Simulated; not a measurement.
# BiAgS2, PBEsol: a self-consistent calculation at fixed positions

Program: an electronic-structure code (development build), plane waves with its own PAW datasets. The cell is a known structure type with other elements put in, then strained and with its atoms displaced. It was generated, and needn't be a real material.

## Input

Lengths are in Å, energies in eV and positions fractional. Keys for the starting density, mixing and convergence are left out.

```yaml
crystal:
  lattice:
    - [3.846275, -0.007299, 0.050783]
    - [-1.929459, 3.48337, -0.006855]
    - [-1.842722, 1.198334, 6.513964]
  atoms:
    - { symbol: Bi, position: [0.459707, 0.404437, 0.542029] }
    - { symbol: Ag, position: [0.9446, 0.991103, 0.018447] }
    - { symbol: S, position: [0.173856, 0.739069, 0.738082] }
    - { symbol: S, position: [0.621449, 0.206222, 0.237827] }
kpoints:
  mp_grid: { grid: [5, 5, 3], shift: [0.0, 0.0, 0.5] }
magnetization:
  spin_polarized: false
scf:
  occupations: { method: cold, width: 0.0995 }
  lower_state_search: "off"
hamiltonian:
  pseudopotentials: { kind: paw }
  xc: pbesol
basis:
  ecutwfc: 420
```

## Result

- Free energy: -21534.2762 eV per cell, -5383.5691 eV per atom (its zero depends on the PAW datasets)
- Energy extrapolated to zero smearing: -21534.2762 eV per cell
- Valence electrons: 46
- k-points at the start of the run: 38
- Spin: not polarised

Electrons near each atom are the smooth valence density's integral over a sphere (radii in Å: Bi 1.40, Ag 1.40, S 1.32). The spheres may overlap, only waves up to 11 Å⁻¹ are summed, and the values aren't ionic charges.

| Atom | Electrons |
|---|---|
| Bi 1 | 12.79 |
| Ag 2 | 17.94 |
| S 3 | 5.40 |
| S 4 | 5.24 |

Long-wave Fourier components of the smooth valence density, as the integral over the cell of the density times exp(-iG·r), in electrons:

| h k l | d, Å | Re | Im |
|---|---|---|---|
| 0 0 1 | 6.531 | 4.90 | 1.21 |
| 0 1 0 | 3.420 | 7.03 | -4.07 |
| 1 0 0 | 3.327 | 3.54 | 1.79 |
| 1 -1 -1 | 3.313 | 4.13 | 6.17 |
| 0 1 1 | 3.290 | 15.6 | 0.54 |
| 0 0 2 | 3.266 | 14.5 | -8.27 |
| 1 -1 0 | 3.205 | 15.4 | -1.67 |
| 1 0 -1 | 3.152 | 14.2 | 6.92 |
| 0 1 -1 | 2.822 | 21.3 | 8.03 |
| 1 0 1 | 2.808 | 22.5 | 5.70 |
| 1 -1 -2 | 2.755 | 21.5 | 8.63 |
| 0 1 2 | 2.616 | 4.13 | -2.58 |
| 1 -1 1 | 2.578 | 5.47 | 5.63 |
| 1 0 -2 | 2.517 | 5.17 | 1.81 |

This state isn't known to be the ground state.
